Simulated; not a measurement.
# Bi4Pb6, PBE: a self-consistent calculation at fixed positions

Program: an electronic-structure code (development build), plane waves with its own PAW datasets. The cell is a slab in vacuum. It was generated, and needn't be a real material.

## Input

Lengths are in Å, energies in eV and positions fractional. Keys for the starting density, mixing and convergence are left out.

```yaml
crystal:
  lattice:
    - [6.849953, 0.0, 0.0]
    - [-0.166623, 6.710756, 0.0]
    - [0.0, 0.0, 19.326242]
  atoms:
    - { symbol: Bi, position: [0.050022, 0.487991, 0.339909] }
    - { symbol: Bi, position: [0.834458, 0.264595, 0.265177] }
    - { symbol: Bi, position: [0.126392, 0.689882, 0.040916] }
    - { symbol: Bi, position: [0.349793, 0.93504, 0.108613] }
    - { symbol: Pb, position: [0.843657, 0.761864, 0.198164] }
    - { symbol: Pb, position: [0.53356, 0.439652, 0.415839] }
    - { symbol: Pb, position: [0.311388, 0.4312, 0.184606] }
    - { symbol: Pb, position: [0.871347, 0.944923, 0.433051] }
    - { symbol: Pb, position: [0.313416, 0.979125, 0.304861] }
    - { symbol: Pb, position: [0.874859, 0.215798, 0.074101] }
kpoints:
  mp_grid: { grid: [3, 3, 1], shift: [0.5, 0.0, 0.0] }
magnetization:
  spin_polarized: false
scf:
  occupations: { method: fermi_dirac, width: 0.0165 }
  lower_state_search: "off"
hamiltonian:
  pseudopotentials: { kind: paw }
  xc: pbe
basis:
  ecutwfc: 420
```

## Result

- Free energy: -121017.7822 eV per cell, -12101.7782 eV per atom (its zero depends on the PAW datasets)
- Energy extrapolated to zero smearing: -121017.7766 eV per cell
- Valence electrons: 144
- k-points at the start of the run: 5
- Spin: not polarised

Electrons near each atom are the smooth valence density's integral over a sphere (radii in Å: Bi 1.40, Pb 1.40). The spheres may overlap, only waves up to 11 Å⁻¹ are summed, and the values aren't ionic charges.

| Atom | Electrons |
|---|---|
| Bi 1 | 12.90 |
| Bi 2 | 12.90 |
| Bi 3 | 12.89 |
| Bi 4 | 12.86 |
| Pb 5 | 11.82 |
| Pb 6 | 11.81 |
| Pb 7 | 11.83 |
| Pb 8 | 11.81 |
| Pb 9 | 11.81 |
| Pb 10 | 11.81 |

Long-wave Fourier components of the smooth valence density, as its integral over the cell times exp(-iG·r), in electrons:

| h k l | d, Å | Re | Im |
|---|---|---|---|
| 0 0 1 | 19.326 | 9.52 | -97.4 |
| 0 0 2 | 9.663 | -11.1 | -3.74 |
| 1 0 0 | 6.848 | 22.9 | -5.11 |
| 0 1 0 | 6.711 | -2.32 | -0.24 |
| 1 0 1 | 6.455 | 3.98 | -29.2 |
| 1 0 -1 | 6.455 | 11.4 | -2.51 |
| 0 0 3 | 6.442 | 7.41 | -28.0 |
| 0 1 1 | 6.339 | 0.10 | 11.7 |
| 0 1 -1 | 6.339 | 9.86 | 4.67 |
| 1 0 2 | 5.587 | -8.76 | 1.47 |
| 1 0 -2 | 5.587 | 10.4 | 0.16 |
| 0 1 2 | 5.512 | 13.3 | 1.32 |
| 0 1 -2 | 5.512 | -2.06 | 18.9 |
| 1 -1 0 | 4.854 | -17.0 | -0.45 |

This state isn't known to be the ground state.
